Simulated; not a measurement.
# Ag4Ho4, PBE: a self-consistent calculation at fixed positions

Program: an electronic-structure code (development build), plane waves with its own PAW datasets. The cell is strained, with displaced atoms. It was generated, and needn't be a real material.

## Input

Lengths are in Å, energies in eV and positions fractional. Keys for the starting density, mixing and convergence are left out.

```yaml
crystal:
  lattice:
    - [3.56088, 0.008069, -3.556914]
    - [0.011797, 7.119558, -0.004341]
    - [3.557981, 0.003728, 3.554015]
  atoms:
    - { symbol: Ag, position: [0.001617, 0.010955, 0.040275], spin: 0.0 }
    - { symbol: Ag, position: [0.988601, 0.471834, 0.008314], spin: 0.0 }
    - { symbol: Ag, position: [0.501773, 0.986219, 0.508678], spin: 0.0 }
    - { symbol: Ag, position: [0.51125, 0.492379, 0.44923], spin: 0.0 }
    - { symbol: Ho, position: [0.982192, 0.242725, 0.46201], spin: 4.0 }
    - { symbol: Ho, position: [0.059975, 0.752305, 0.496871], spin: 4.0 }
    - { symbol: Ho, position: [0.467275, 0.224632, 0.970272], spin: 4.0 }
    - { symbol: Ho, position: [0.503991, 0.719465, 0.055042], spin: 4.0 }
kpoints:
  mp_grid: { grid: [4, 3, 4], shift: [0.5, 0.5, 0.5] }
magnetization:
  spin_polarized: true
scf:
  occupations: { method: fermi_dirac, width: 0.0629 }
hamiltonian:
  pseudopotentials: { kind: paw }
  xc: pbe
basis:
  ecutwfc: 420
```

## Result

- Free energy: -75640.5955 eV per cell, -9455.0744 eV per atom (its zero depends on the PAW datasets)
- Energy extrapolated to zero smearing: -75640.4919 eV per cell
- Valence electrons: 160
- k-points at the start of the run: 24
- Spin: collinear
- Total spin moment of the cell: about 14.5 μB

Electrons near each atom are the smooth valence density's integral over a sphere (radii in Å: Ag 1.40, Ho 1.40). The spheres may overlap, only waves up to 11 Å⁻¹ are summed, and the values aren't ionic charges. The spin moments are the program's own, from other spheres that don't overlap.

| Atom | Electrons | Spin moment, μB |
|---|---|---|
| Ag 1 | 18.22 | 0.01 |
| Ag 2 | 18.19 | 0.00 |
| Ag 3 | 18.21 | 0.00 |
| Ag 4 | 18.25 | 0.00 |
| Ho 5 | 18.97 | 3.56 |
| Ho 6 | 18.94 | 3.53 |
| Ho 7 | 18.94 | 3.56 |
| Ho 8 | 18.99 | 3.52 |

Long-wave Fourier components of the smooth valence density, as its integral over the cell times exp(-iG·r), in electrons:

| h k l | d, Å | Re | Im |
|---|---|---|---|
| 0 1 0 | 7.120 | 0.72 | -3.71 |
| 1 0 0 | 5.033 | -0.96 | -5.30 |
| 0 0 1 | 5.029 | -0.53 | -16.3 |
| 1 1 0 | 4.116 | 6.05 | -8.30 |
| 0 1 1 | 4.110 | 1.83 | -1.62 |
| 0 1 -1 | 4.105 | -6.42 | -9.43 |
| 1 -1 0 | 4.104 | -2.55 | 2.83 |
| 0 2 0 | 3.560 | -2.91 | -4.54 |
| 1 0 1 | 3.559 | -0.50 | -1.07 |
| 1 0 -1 | 3.555 | -3.09 | 3.08 |
| 1 1 1 | 3.188 | -20.2 | -12.5 |
| 1 1 -1 | 3.182 | 0.97 | 7.25 |
| 1 -1 1 | 3.179 | 19.6 | -7.07 |
| 1 -1 -1 | 3.179 | -0.33 | 8.96 |

A later search on this cell and these settings reached a state 1.6 meV per atom lower, so the state above isn't the ground state. An open f shell has many self-consistent states, and a run often ends in a higher one.
